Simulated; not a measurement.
# Ta2Se4Pb2, a composed functional: a self-consistent calculation at fixed positions

Program: an electronic-structure code (development build), plane waves with its own PAW datasets. The cell is strained, with displaced atoms. It was generated, and needn't be a real material.

## Input

Lengths are in Å, energies in eV and positions fractional. Keys for the starting density, mixing and convergence are left out.

```yaml
crystal:
  lattice:
    - [4.956261, 2.941483, 0.032705]
    - [-1.699735, 3.024012, 0.010452]
    - [3.35824, 0.008999, 9.340663]
  atoms:
    - { symbol: Ta, position: [0.438593, 0.239003, 0.494404] }
    - { symbol: Ta, position: [0.922759, 0.760238, 0.513017] }
    - { symbol: Se, position: [0.34429, 0.651473, 0.319834] }
    - { symbol: Se, position: [0.847067, 0.137593, 0.308678] }
    - { symbol: Se, position: [0.150698, 0.881541, 0.680732] }
    - { symbol: Se, position: [0.638299, 0.292924, 0.691822] }
    - { symbol: Pb, position: [0.997713, 0.97507, 0.977343] }
    - { symbol: Pb, position: [0.509037, 0.522773, 0.993475] }
kpoints:
  mp_grid: { grid: [2, 4, 1], shift: [0, 0, 0] }
magnetization:
  spin_polarized: false
scf:
  occupations: { method: fermi_dirac }
hamiltonian:
  pseudopotentials: { kind: paw }
  xc:
    exchange: hjs_pbesol
    correlation: pbesol
    exx: { coeff: 0.267, omega: 0.199 }
basis:
  ecutwfc: 420
```

## Result

The hybrid ran on the mesh above. Its free energy and density were then corrected to a 4×5×2 mesh, by adding the change that a PBEsol run showed between the two meshes.

- Free energy: -65046.6150 eV per cell, -8130.8269 eV per atom (its zero depends on the PAW datasets)
- Valence electrons: 118
- k-points at the start of the run: 6
- Spin: not polarised

Electrons near each atom are the smooth valence density's integral over a sphere (radii in Å: Ta 1.40, Se 1.40, Pb 1.40). The spheres may overlap, only waves up to 11 Å⁻¹ are summed, and the values aren't ionic charges.

| Atom | Electrons |
|---|---|
| Ta 1 | 11.24 |
| Ta 2 | 11.20 |
| Se 3 | 15.22 |
| Se 4 | 15.15 |
| Se 5 | 15.34 |
| Se 6 | 15.28 |
| Pb 7 | 11.97 |
| Pb 8 | 11.96 |

Long-wave Fourier components of the smooth valence density, as the integral over the cell of the density times exp(-iG·r), in electrons:

| h k l | d, Å | Re | Im |
|---|---|---|---|
| 0 0 1 | 9.329 | -22.1 | 2.93 |
| 1 0 1 | 5.522 | 0.53 | 2.43 |
| 1 0 0 | 5.488 | -1.08 | 0.95 |
| 0 0 2 | 4.665 | 2.06 | 3.05 |
| 1 0 2 | 4.250 | 0.18 | -0.82 |
| 1 0 -1 | 4.204 | 0.57 | 0.93 |
| 0 1 0 | 3.413 | 7.31 | -0.21 |
| 0 1 -1 | 3.406 | -6.04 | -2.49 |
| 1 0 3 | 3.148 | -2.03 | 5.44 |
| 1 0 -2 | 3.116 | -0.60 | 0.35 |
| 0 0 3 | 3.110 | 43.1 | 4.90 |
| 0 1 1 | 3.037 | -0.77 | 6.57 |
| 0 1 -2 | 3.021 | -2.09 | 8.54 |
| 1 1 0 | 3.003 | 51.4 | 15.3 |

This state isn't known to be the ground state.
